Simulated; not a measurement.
# N2OsTiI2, r2SCANh: a self-consistent calculation at fixed positions

Program: an electronic-structure code (development build), plane waves with its own PAW datasets. The cell is a crystal's, with a point defect. It was generated, and needn't be a real material.

## Input

Lengths are in Å, energies in eV and positions fractional. Keys for the starting density, mixing and convergence are left out.

```yaml
crystal:
  lattice:
    - [3.980531, -0.16754, -0.031473]
    - [-0.14943, 3.520332, 0.007228]
    - [-0.071515, 0.018414, 9.061562]
  atoms:
    - { symbol: "N", position: [0.011427, 0.950779, 0.965845], spin: 0.0 }
    - { symbol: "N", position: [0.499028, 0.501468, 0.027055], spin: 0.0 }
    - { symbol: Os, position: [0.999987, 0.448716, 0.090631], spin: 2.0 }
    - { symbol: Ti, position: [0.507572, 0.983074, 0.922399], spin: 1.0 }
    - { symbol: I, position: [0.026802, 0.009253, 0.309129], spin: 0.0 }
    - { symbol: I, position: [0.496794, 0.471148, 0.688603], spin: 0.0 }
kpoints:
  mp_grid: { grid: [3, 3, 1], shift: [0, 0, 0] }
magnetization:
  spin_polarized: true
scf:
  occupations: { method: fermi_dirac, width: 0.01 }
hamiltonian:
  pseudopotentials: { kind: paw }
  xc: r2scanh
basis:
  ecutwfc: 500
```

## Result

The hybrid ran on the mesh above. Its free energy and density were then corrected to a 5×5×2 mesh, by adding the change that an r2SCAN run showed between the two meshes.

- Free energy: -29726.8067 eV per cell, -4954.4678 eV per atom (its zero depends on the PAW datasets)
- Valence electrons: 72
- k-points at the start of the run: 5
- Spin: collinear
- Total spin moment of the cell: about 1.6 μB

Electrons near each atom are the smooth valence density's integral over a sphere (radii in Å: N 1.02, Os 1.40, Ti 1.40, I 1.40). The spheres may overlap, only waves up to 11 Å⁻¹ are summed, and the values aren't ionic charges. The spin moments are the program's own, from other spheres that don't overlap.

| Atom | Electrons | Spin moment, μB |
|---|---|---|
| N 1 | 4.99 | 0.18 |
| N 2 | 5.05 | 0.11 |
| Os 3 | 15.09 | 0.58 |
| Ti 4 | 11.49 | 0.02 |
| I 5 | 15.20 | 0.01 |
| I 6 | 15.19 | 0.04 |

Long-wave Fourier components of the smooth valence density, as its integral over the cell times exp(-iG·r), in electrons:

| h k l | d, Å | Re | Im |
|---|---|---|---|
| 0 0 1 | 9.061 | 20.1 | -2.61 |
| 0 0 2 | 4.530 | -1.13 | -3.38 |
| 1 0 0 | 3.970 | 2.36 | -2.19 |
| 1 0 -1 | 3.657 | 3.62 | 30.5 |
| 1 0 1 | 3.615 | 0.16 | -28.6 |
| 0 1 0 | 3.511 | -1.94 | -3.99 |
| 0 1 1 | 3.277 | -2.29 | -9.90 |
| 0 1 -1 | 3.270 | -0.13 | 10.3 |
| 0 0 3 | 3.020 | 23.7 | -0.94 |
| 1 0 -2 | 3.009 | -1.32 | -0.79 |
| 1 0 2 | 2.963 | 0.28 | 3.47 |
| 0 1 2 | 2.779 | -4.27 | 29.8 |
| 0 1 -2 | 2.771 | 4.19 | -26.0 |
| 1 -1 0 | 2.747 | 10.3 | 0.02 |

This state isn't known to be the ground state. A hybrid can settle in a wrong state on a partly filled d or f shell, so these values are doubtful.
